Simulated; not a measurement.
# Ga2Ca2N2Cd2Tl2S4, r2SCAN: a self-consistent calculation at fixed positions

Program: an electronic-structure code (development build), plane waves with its own PAW datasets. The cell is a stack of two films. It was generated, and needn't be a real material.

## Input

Lengths are in Å, energies in eV and positions fractional. Keys for the starting density, mixing and convergence are left out.

```yaml
crystal:
  lattice:
    - [3.469816, 0.000751, 0.049108]
    - [0.001495, 7.16171, 0.109072]
    - [0.13753, 0.153389, 9.948014]
  atoms:
    - { symbol: Ga, position: [0.970191, 0.266385, 0.097962] }
    - { symbol: Ga, position: [0.575591, 0.149117, 0.301351] }
    - { symbol: Ca, position: [0.008597, 0.882591, 0.094328] }
    - { symbol: Ca, position: [0.608396, 0.567944, 0.265692] }
    - { symbol: "N", position: [0.00143, 0.535067, 0.102804] }
    - { symbol: "N", position: [0.546023, 0.887571, 0.29045] }
    - { symbol: Cd, position: [0.405233, 0.235377, 0.554613] }
    - { symbol: Cd, position: [0.911329, 0.243355, 0.858491] }
    - { symbol: Tl, position: [0.343363, 0.721584, 0.549151] }
    - { symbol: Tl, position: [0.887622, 0.777226, 0.837584] }
    - { symbol: S, position: [0.846197, 0.523049, 0.639587] }
    - { symbol: S, position: [0.357452, 0.467926, 0.91868] }
    - { symbol: S, position: [0.889002, 0.012207, 0.453806] }
    - { symbol: S, position: [0.39421, 0.998286, 0.75395] }
kpoints:
  mp_grid: { grid: [5, 3, 2], shift: [0.0, 0.5, 0.5] }
magnetization:
  spin_polarized: false
scf:
  occupations: { method: fermi_dirac, width: 0.0972 }
  lower_state_search: "off"
hamiltonian:
  pseudopotentials: { kind: paw }
  xc: r2scan
basis:
  ecutwfc: 500
```

## Result

- Free energy: -55066.5591 eV per cell, -3933.3257 eV per atom (its zero depends on the PAW datasets)
- Energy extrapolated to zero smearing: -55066.4618 eV per cell
- Valence electrons: 146
- k-points at the start of the run: 15
- Spin: not polarised

Electrons near each atom are the smooth valence density's integral over a sphere (radii in Å: Ga 1.40, Ca 1.40, N 1.02, Cd 1.40, Tl 1.40, S 1.32). The spheres may overlap, only waves up to 11 Å⁻¹ are summed, and the values aren't ionic charges.

| Atom | Electrons |
|---|---|
| Ga 1 | 12.45 |
| Ga 2 | 12.72 |
| Ca 3 | 8.61 |
| Ca 4 | 8.74 |
| N 5 | 4.78 |
| N 6 | 4.78 |
| Cd 7 | 18.83 |
| Cd 8 | 19.00 |
| Tl 9 | 11.54 |
| Tl 10 | 11.58 |
| S 11 | 5.54 |
| S 12 | 5.40 |
| S 13 | 5.55 |
| S 14 | 5.56 |

Long-wave Fourier components of the smooth valence density, as its integral over the cell times exp(-iG·r), in electrons:

| h k l | d, Å | Re | Im |
|---|---|---|---|
| 0 0 1 | 9.942 | 0.62 | 5.17 |
| 0 1 0 | 7.159 | 5.95 | -22.9 |
| 0 1 1 | 5.896 | -4.08 | -5.08 |
| 0 1 -1 | 5.727 | -7.52 | 0.80 |
| 0 0 2 | 4.971 | 1.48 | -0.45 |
| 0 1 2 | 4.143 | -1.26 | 2.58 |
| 0 1 -2 | 4.026 | -6.52 | -15.5 |
| 0 2 0 | 3.580 | -35.6 | -8.00 |
| 1 0 0 | 3.469 | 4.19 | 9.38 |
| 0 2 1 | 3.401 | -4.86 | -1.45 |
| 0 2 -1 | 3.336 | 6.68 | 32.0 |
| 0 0 3 | 3.314 | -24.9 | 20.3 |
| 1 0 1 | 3.304 | 46.6 | 26.3 |
| 1 0 -1 | 3.247 | 34.2 | 3.00 |

This state isn't known to be the ground state.
